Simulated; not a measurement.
# CrF6Mg, a composed functional: a self-consistent calculation at fixed positions

Program: an electronic-structure code (development build), plane waves with its own PAW datasets. The cell is strained, with displaced atoms. It was generated, and needn't be a real material.

## Input

Lengths are in Å, energies in eV and positions fractional. Keys for the starting density, mixing and convergence are left out.

```yaml
crystal:
  lattice:
    - [5.054582, 0.001669, 0.003755]
    - [-2.525846, 4.375746, -0.002937]
    - [0.002268, -2.918769, 4.35311]
  atoms:
    - { symbol: Cr, position: [0.013721, 0.976133, 0.967965] }
    - { symbol: F, position: [0.264262, 0.901929, 0.741792] }
    - { symbol: F, position: [0.883676, 0.110247, 0.723554] }
    - { symbol: F, position: [0.631304, 0.518958, 0.761422] }
    - { symbol: F, position: [0.725259, 0.081981, 0.226621] }
    - { symbol: F, position: [0.121093, 0.86611, 0.186131] }
    - { symbol: F, position: [0.31717, 0.457438, 0.243432] }
    - { symbol: Mg, position: [0.478379, 0.010636, 0.498879] }
kpoints:
  mp_grid: { grid: [4, 5, 4], shift: [0.0, 0.5, 0.0] }
magnetization:
  spin_polarized: false
scf:
  occupations: { method: fermi_dirac }
  lower_state_search: "off"
hamiltonian:
  pseudopotentials: { kind: paw }
  xc: { exchange: r2scan, correlation: pbe }
basis:
  ecutwfc: 500
```

## Result

- Free energy: -10172.7381 eV per cell, -1271.5923 eV per atom (its zero depends on the PAW datasets)
- Energy extrapolated to zero smearing: -10172.5590 eV per cell
- Valence electrons: 66
- k-points at the start of the run: 42
- Spin: not polarised

Electrons near each atom are the smooth valence density's integral over a sphere (radii in Å: Cr 1.40, F 0.96, Mg 1.40). The spheres may overlap, only waves up to 11 Å⁻¹ are summed, and the values aren't ionic charges.

| Atom | Electrons |
|---|---|
| Cr 1 | 15.20 |
| F 2 | 6.84 |
| F 3 | 6.74 |
| F 4 | 6.79 |
| F 5 | 6.76 |
| F 6 | 6.84 |
| F 7 | 6.77 |
| Mg 8 | 10.17 |

Long-wave Fourier components of the smooth valence density, as its integral over the cell times exp(-iG·r), in electrons:

| h k l | d, Å | Re | Im |
|---|---|---|---|
| 0 0 1 | 4.352 | 5.37 | 2.57 |
| 1 0 0 | 4.153 | 3.64 | -3.13 |
| 0 1 -1 | 4.150 | 4.30 | 1.43 |
| 1 -1 0 | 4.147 | 4.11 | -3.10 |
| 1 -1 1 | 3.638 | 23.7 | 0.36 |
| 1 0 -1 | 3.635 | 23.2 | -2.12 |
| 0 1 0 | 3.635 | 24.5 | 1.17 |
| 1 0 1 | 2.618 | 10.4 | 0.33 |
| 0 1 -2 | 2.617 | 9.03 | 3.81 |
| 1 -1 -1 | 2.615 | 8.57 | -5.66 |
| 1 1 -1 | 2.528 | -1.89 | -3.06 |
| 2 -1 0 | 2.527 | 2.81 | 0.68 |
| 1 -2 1 | 2.526 | 2.73 | -0.59 |
| 1 -1 2 | 2.244 | -0.46 | -0.49 |

This state isn't known to be the ground state.
